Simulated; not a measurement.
# Cd2Br4, a composed functional: a self-consistent calculation at fixed positions

Program: an electronic-structure code (development build), plane waves with its own PAW datasets. The cell is a known structure type with other elements put in, at an estimated volume. It was generated, and needn't be a real material.

## Input

Lengths are in Å, energies in eV and positions fractional. Keys for the starting density, mixing and convergence are left out.

```yaml
crystal:
  lattice:
    - [3.941082, 0.0, 0.0]
    - [-1.970541, 3.413079, 0.0]
    - [0.0, 0.0, 12.706271]
  atoms:
    - { symbol: Cd, position: [0.33333, 0.66667, 0.0] }
    - { symbol: Cd, position: [0.66666, 0.33333, 0.5] }
    - { symbol: Br, position: [0.33333, 0.66667, 0.375] }
    - { symbol: Br, position: [0.66666, 0.33333, 0.875] }
    - { symbol: Br, position: [0.0, 0.0, 0.625] }
    - { symbol: Br, position: [0.0, 0.0, 0.125] }
kpoints:
  mp_grid: { grid: [5, 5, 2], shift: [0.0, 0.0, 0.5] }
magnetization:
  spin_polarized: false
scf:
  occupations: { method: fermi_dirac, width: 0.0929 }
  lower_state_search: "off"
hamiltonian:
  pseudopotentials: { kind: paw }
  xc: { exchange: r2scan, correlation: pbe }
basis:
  ecutwfc: 500
```

## Result

- Free energy: -27712.1822 eV per cell, -4618.6970 eV per atom (its zero depends on the PAW datasets)
- Energy extrapolated to zero smearing: -27712.1822 eV per cell
- Valence electrons: 68
- k-points at the start of the run: 5
- Spin: not polarised

Electrons near each atom are the smooth valence density's integral over a sphere (radii in Å: Cd 1.40, Br 1.40). The spheres may overlap, only waves up to 11 Å⁻¹ are summed, and the values aren't ionic charges.

| Atom | Electrons |
|---|---|
| Cd 1 | 18.55 |
| Cd 2 | 18.55 |
| Br 3 | 6.14 |
| Br 4 | 6.14 |
| Br 5 | 6.14 |
| Br 6 | 6.14 |

Long-wave Fourier components of the smooth valence density, as its integral over the cell times exp(-iG·r), in electrons:

| h k l | d, Å | Re | Im |
|---|---|---|---|
| 0 0 2 | 6.353 | 35.8 | 0.00 |
| 0 1 0 | 3.413 | -10.9 | 0.00 |
| 1 0 0 | 3.413 | -10.9 | 0.00 |
| 1 -1 0 | 3.413 | -10.9 | 0.00 |
| 0 1 1 | 3.296 | 4.11 | 20.5 |
| 0 1 -1 | 3.296 | -4.11 | 20.5 |
| 1 0 1 | 3.296 | -4.11 | -20.5 |
| 1 0 -1 | 3.296 | 4.11 | -20.5 |
| 1 -1 1 | 3.296 | 4.11 | 20.5 |
| 1 -1 -1 | 3.296 | -4.11 | 20.5 |
| 0 0 4 | 3.177 | 15.2 | 0.00 |
| 0 1 2 | 3.007 | -13.4 | -8.67 |
| 0 1 -2 | 3.007 | -13.4 | 8.67 |
| 1 0 2 | 3.007 | -13.4 | -8.67 |

This state isn't known to be the ground state.
